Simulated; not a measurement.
# Si2Zr2O8, r2SCAN: a self-consistent calculation at fixed positions

Program: an electronic-structure code (development build), plane waves with its own PAW datasets. The cell is strained, with displaced atoms. It was generated, and needn't be a real material.

## Input

Lengths are in Å, energies in eV and positions fractional. Keys for the starting density, mixing and convergence are left out.

```yaml
crystal:
  lattice:
    - [-3.297551, 3.376524, 2.962555]
    - [3.287201, -3.326892, 2.896089]
    - [3.315796, 3.345137, -2.907559]
  atoms:
    - { symbol: Si, position: [0.381194, 0.618517, 0.750469] }
    - { symbol: Si, position: [0.634884, 0.370534, 0.254566] }
    - { symbol: Zr, position: [0.889703, 0.13365, 0.756733] }
    - { symbol: Zr, position: [0.134161, 0.876789, 0.255733] }
    - { symbol: O, position: [0.266731, 0.201993, 0.072547] }
    - { symbol: O, position: [0.180267, 0.62863, 0.922324] }
    - { symbol: O, position: [0.629731, 0.186327, 0.438267] }
    - { symbol: O, position: [0.190749, 0.2593, 0.556758] }
    - { symbol: O, position: [0.736322, 0.801451, 0.938604] }
    - { symbol: O, position: [0.796984, 0.715169, 0.414771] }
    - { symbol: O, position: [0.372714, 0.804656, 0.572189] }
    - { symbol: O, position: [0.808324, 0.375754, 0.078372] }
kpoints:
  mp_grid: { grid: [4, 4, 4], shift: [0.5, 0.0, 0.5] }
magnetization:
  spin_polarized: false
scf:
  occupations: { method: fermi_dirac }
  lower_state_search: "off"
hamiltonian:
  pseudopotentials: { kind: paw }
  xc: r2scan
basis:
  ecutwfc: 500
```

## Result

- Free energy: -14236.3560 eV per cell, -1186.3630 eV per atom (its zero depends on the PAW datasets)
- Energy extrapolated to zero smearing: -14236.3560 eV per cell
- Valence electrons: 80
- k-points at the start of the run: 32
- Spin: not polarised

Electrons near each atom are the smooth valence density's integral over a sphere (radii in Å: Si 1.40, Zr 1.40, O 0.95). The spheres may overlap, only waves up to 11 Å⁻¹ are summed, and the values aren't ionic charges.

| Atom | Electrons |
|---|---|
| Si 1 | 7.53 |
| Si 2 | 8.15 |
| Zr 3 | 10.03 |
| Zr 4 | 10.14 |
| O 5 | 5.90 |
| O 6 | 5.92 |
| O 7 | 5.93 |
| O 8 | 5.97 |
| O 9 | 5.92 |
| O 10 | 6.00 |
| O 11 | 5.92 |
| O 12 | 5.99 |

Long-wave Fourier components of the smooth valence density, as the integral over the cell of the density times exp(-iG·r), in electrons:

| h k l | d, Å | Re | Im |
|---|---|---|---|
| 0 0 1 | 4.723 | -0.19 | -0.96 |
| 1 -1 0 | 4.697 | -0.60 | -0.56 |
| 1 0 0 | 4.453 | 8.14 | -0.34 |
| 1 0 -1 | 4.390 | 7.00 | 0.23 |
| 0 1 -1 | 4.380 | -7.37 | 0.27 |
| 0 1 0 | 4.374 | 6.52 | -0.35 |
| 1 -1 1 | 3.360 | -21.4 | -0.32 |
| 1 -1 -1 | 3.301 | 22.2 | 0.58 |
| 1 1 -1 | 2.929 | -0.21 | -0.05 |
| 1 0 1 | 2.686 | 5.14 | 0.97 |
| 2 -1 0 | 2.680 | 3.40 | 0.35 |
| 0 1 -2 | 2.657 | 5.17 | -0.78 |
| 0 1 1 | 2.653 | -3.88 | 0.45 |
| 2 -1 -1 | 2.651 | -4.24 | 0.65 |

This state isn't known to be the ground state.
